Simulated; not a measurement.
# Ag12, PBE: a self-consistent calculation at fixed positions

Program: an electronic-structure code (development build), plane waves with its own PAW datasets. The cell is a known structure type with other elements put in, then strained and with its atoms displaced. It was generated, and needn't be a real material.

## Input

Lengths are in Å, energies in eV and positions fractional. Keys for the starting density, mixing and convergence are left out.

```yaml
crystal:
  lattice:
    - [7.466322, 0.031376, 0.091781]
    - [0.017375, 4.176404, 0.029148]
    - [3.007632, 0.060989, 6.963468]
  atoms:
    - { symbol: Ag, position: [0.668648, 0.138302, 0.384145] }
    - { symbol: Ag, position: [0.83746, 0.689361, 0.149424] }
    - { symbol: Ag, position: [0.388434, 0.856708, 0.627322] }
    - { symbol: Ag, position: [0.158846, 0.386755, 0.861143] }
    - { symbol: Ag, position: [0.327952, 0.836044, 0.963891] }
    - { symbol: Ag, position: [0.178594, 0.266835, 0.475022] }
    - { symbol: Ag, position: [0.661915, 0.215781, 0.999732] }
    - { symbol: Ag, position: [0.808465, 0.666745, 0.510815] }
    - { symbol: Ag, position: [0.061205, 0.125654, 0.218741] }
    - { symbol: Ag, position: [0.479422, 0.689364, 0.200002] }
    - { symbol: Ag, position: [0.989858, 0.854342, 0.769496] }
    - { symbol: Ag, position: [0.559729, 0.347914, 0.72817] }
kpoints:
  mp_grid: { grid: [3, 4, 3], shift: [0.0, 0.0, 0.5] }
magnetization:
  spin_polarized: false
scf:
  occupations: { method: fermi_dirac }
  lower_state_search: "off"
hamiltonian:
  pseudopotentials: { kind: paw }
  xc: pbe
basis:
  ecutwfc: 420
```

## Result

- Free energy: -91080.4390 eV per cell, -7590.0366 eV per atom (its zero depends on the PAW datasets)
- Energy extrapolated to zero smearing: -91080.3746 eV per cell
- Valence electrons: 228
- k-points at the start of the run: 19
- Spin: not polarised

Electrons near each atom are the smooth valence density's integral over a sphere (radii in Å: Ag 1.40). The spheres may overlap, only waves up to 11 Å⁻¹ are summed, and the values aren't ionic charges.

| Atom | Electrons |
|---|---|
| Ag 1 | 18.38 |
| Ag 2 | 18.29 |
| Ag 3 | 18.38 |
| Ag 4 | 18.27 |
| Ag 5 | 18.38 |
| Ag 6 | 18.04 |
| Ag 7 | 18.16 |
| Ag 8 | 18.26 |
| Ag 9 | 18.24 |
| Ag 10 | 18.19 |
| Ag 11 | 18.14 |
| Ag 12 | 18.42 |

Long-wave Fourier components of the smooth valence density, as its integral over the cell times exp(-iG·r), in electrons:

| h k l | d, Å | Re | Im |
|---|---|---|---|
| 0 0 1 | 6.926 | 4.69 | 3.49 |
| 1 0 0 | 6.818 | -6.77 | 2.89 |
| 1 0 1 | 6.313 | 23.3 | -12.3 |
| 0 1 0 | 4.176 | 9.51 | 3.68 |
| 1 0 -1 | 4.095 | -23.3 | -2.52 |
| 1 0 2 | 3.770 | 2.74 | 15.7 |
| 2 0 1 | 3.717 | 6.68 | 6.99 |
| 0 1 1 | 3.598 | -2.08 | 0.25 |
| 1 1 0 | 3.564 | 0.12 | -9.63 |
| 1 -1 0 | 3.558 | 5.31 | -5.89 |
| 0 1 -1 | 3.554 | -1.57 | 13.4 |
| 1 1 1 | 3.506 | 2.00 | 11.0 |
| 0 0 2 | 3.463 | -2.96 | -4.99 |
| 1 -1 1 | 3.460 | 7.19 | -11.3 |

This state isn't known to be the ground state.
